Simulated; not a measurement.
# ScInAg2, PBE: a self-consistent calculation at fixed positions

Program: an electronic-structure code (development build), plane waves with its own PAW datasets. The cell is strained, with displaced atoms. It was generated, and needn't be a real material.

## Input

Lengths are in Å, energies in eV and positions fractional. Keys for the starting density, mixing and convergence are left out.

```yaml
crystal:
  lattice:
    - [0.0343, 3.445638, 3.46337]
    - [3.384058, 0.044473, 3.453197]
    - [3.406259, 3.457666, 0.022272]
  atoms:
    - { symbol: Sc, position: [0.544261, 0.471206, 0.530122] }
    - { symbol: In, position: [0.940635, 0.041474, 0.053873] }
    - { symbol: Ag, position: [0.258276, 0.173766, 0.31182] }
    - { symbol: Ag, position: [0.711032, 0.759409, 0.807561] }
kpoints:
  mp_grid: { grid: [5, 5, 5], shift: [0.5, 0.0, 0.0] }
magnetization:
  spin_polarized: false
scf:
  occupations: { method: fermi_dirac }
  lower_state_search: "off"
hamiltonian:
  pseudopotentials: { kind: paw }
  xc: pbe
basis:
  ecutwfc: 420
```

## Result

- Free energy: -22915.6613 eV per cell, -5728.9153 eV per atom (its zero depends on the PAW datasets)
- Energy extrapolated to zero smearing: -22915.6367 eV per cell
- Valence electrons: 62
- k-points at the start of the run: 63
- Spin: not polarised

Electrons near each atom are the smooth valence density's integral over a sphere (radii in Å: Sc 1.40, In 1.40, Ag 1.40). The spheres may overlap, only waves up to 11 Å⁻¹ are summed, and the values aren't ionic charges.

| Atom | Electrons |
|---|---|
| Sc 1 | 9.50 |
| In 2 | 11.54 |
| Ag 3 | 18.16 |
| Ag 4 | 18.14 |

Long-wave Fourier components of the smooth valence density, as the integral over the cell of the density times exp(-iG·r), in electrons:

| h k l | d, Å | Re | Im |
|---|---|---|---|
| 1 1 1 | 3.986 | -1.50 | 0.31 |
| 0 0 1 | 3.951 | 0.84 | -1.50 |
| 1 0 0 | 3.932 | -3.09 | 5.08 |
| 0 1 0 | 3.917 | 9.10 | -2.11 |
| 1 1 0 | 3.447 | -10.8 | -8.05 |
| 1 0 1 | 3.429 | -11.5 | 4.62 |
| 0 1 1 | 3.378 | -12.3 | -0.39 |
| 2 1 1 | 2.442 | 31.5 | -1.30 |
| 1 1 2 | 2.426 | 28.5 | -14.5 |
| 0 1 -1 | 2.420 | 27.5 | 13.4 |
| 1 2 1 | 2.417 | 29.6 | -0.61 |
| 1 0 -1 | 2.408 | 28.0 | 12.8 |
| 1 -1 0 | 2.387 | 28.0 | -0.84 |
| 2 2 1 | 2.084 | 4.81 | 2.01 |

This state isn't known to be the ground state.
